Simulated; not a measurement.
# SrFeF2, a composed functional: a self-consistent calculation at fixed positions

Program: an electronic-structure code (development build), plane waves with its own PAW datasets. The cell is a known structure type with other elements put in, then strained and with its atoms displaced. It was generated, and needn't be a real material.

## Input

Lengths are in Å, energies in eV and positions fractional. Keys for the starting density, mixing and convergence are left out.

```yaml
crystal:
  lattice:
    - [4.112838, 0.03674, 0.01599]
    - [0.03674, 4.147922, 0.018318]
    - [0.013922, 0.015948, 3.527272]
  atoms:
    - { symbol: Sr, position: [0.479034, 0.486477, 0.486631] }
    - { symbol: Fe, position: [0.035667, 0.014611, 0.965559] }
    - { symbol: F, position: [0.496864, 0.009575, 0.009891] }
    - { symbol: F, position: [0.001814, 0.496254, 0.97512] }
kpoints:
  mp_grid: { grid: [5, 4, 5], shift: [0.5, 0.0, 0.0] }
magnetization:
  spin_polarized: false
scf:
  occupations: { method: cold, width: 0.0176 }
  lower_state_search: "off"
hamiltonian:
  pseudopotentials: { kind: paw }
  xc:
    exchange: { pbe: { weight: 1.0, kappa: 0.505, mu: 0.1688 } }
    correlation: pbe
basis:
  ecutwfc: 420
```

## Result

- Free energy: -9572.0546 eV per cell, -2393.0137 eV per atom (its zero depends on the PAW datasets)
- Energy extrapolated to zero smearing: -9572.0547 eV per cell
- Valence electrons: 40
- k-points at the start of the run: 51
- Spin: not polarised

Electrons near each atom are the smooth valence density's integral over a sphere (radii in Å: Sr 1.40, Fe 1.40, F 0.96). The spheres may overlap, only waves up to 11 Å⁻¹ are summed, and the values aren't ionic charges.

| Atom | Electrons |
|---|---|
| Sr 1 | 8.04 |
| Fe 2 | 15.76 |
| F 3 | 6.71 |
| F 4 | 6.70 |

Long-wave Fourier components of the smooth valence density, as its integral over the cell times exp(-iG·r), in electrons:

| h k l | d, Å | Re | Im |
|---|---|---|---|
| 0 1 0 | 4.147 | 7.10 | -2.28 |
| 1 0 0 | 4.112 | 6.88 | -4.00 |
| 0 0 1 | 3.527 | 17.9 | 2.72 |
| 1 1 0 | 2.946 | 4.56 | -2.46 |
| 1 -1 0 | 2.895 | 5.03 | -1.55 |
| 0 1 1 | 2.699 | 14.6 | 0.46 |
| 1 0 1 | 2.688 | 14.5 | 1.73 |
| 0 1 -1 | 2.675 | 14.1 | -2.55 |
| 1 0 -1 | 2.667 | 13.5 | -5.61 |
| 1 1 1 | 2.275 | -2.43 | -2.16 |
| 1 1 -1 | 2.248 | -3.80 | -4.64 |
| 1 -1 -1 | 2.238 | -2.96 | -2.89 |
| 1 -1 1 | 2.237 | -2.48 | -0.22 |
| 0 2 0 | 2.074 | 19.3 | -1.50 |

This state isn't known to be the ground state.
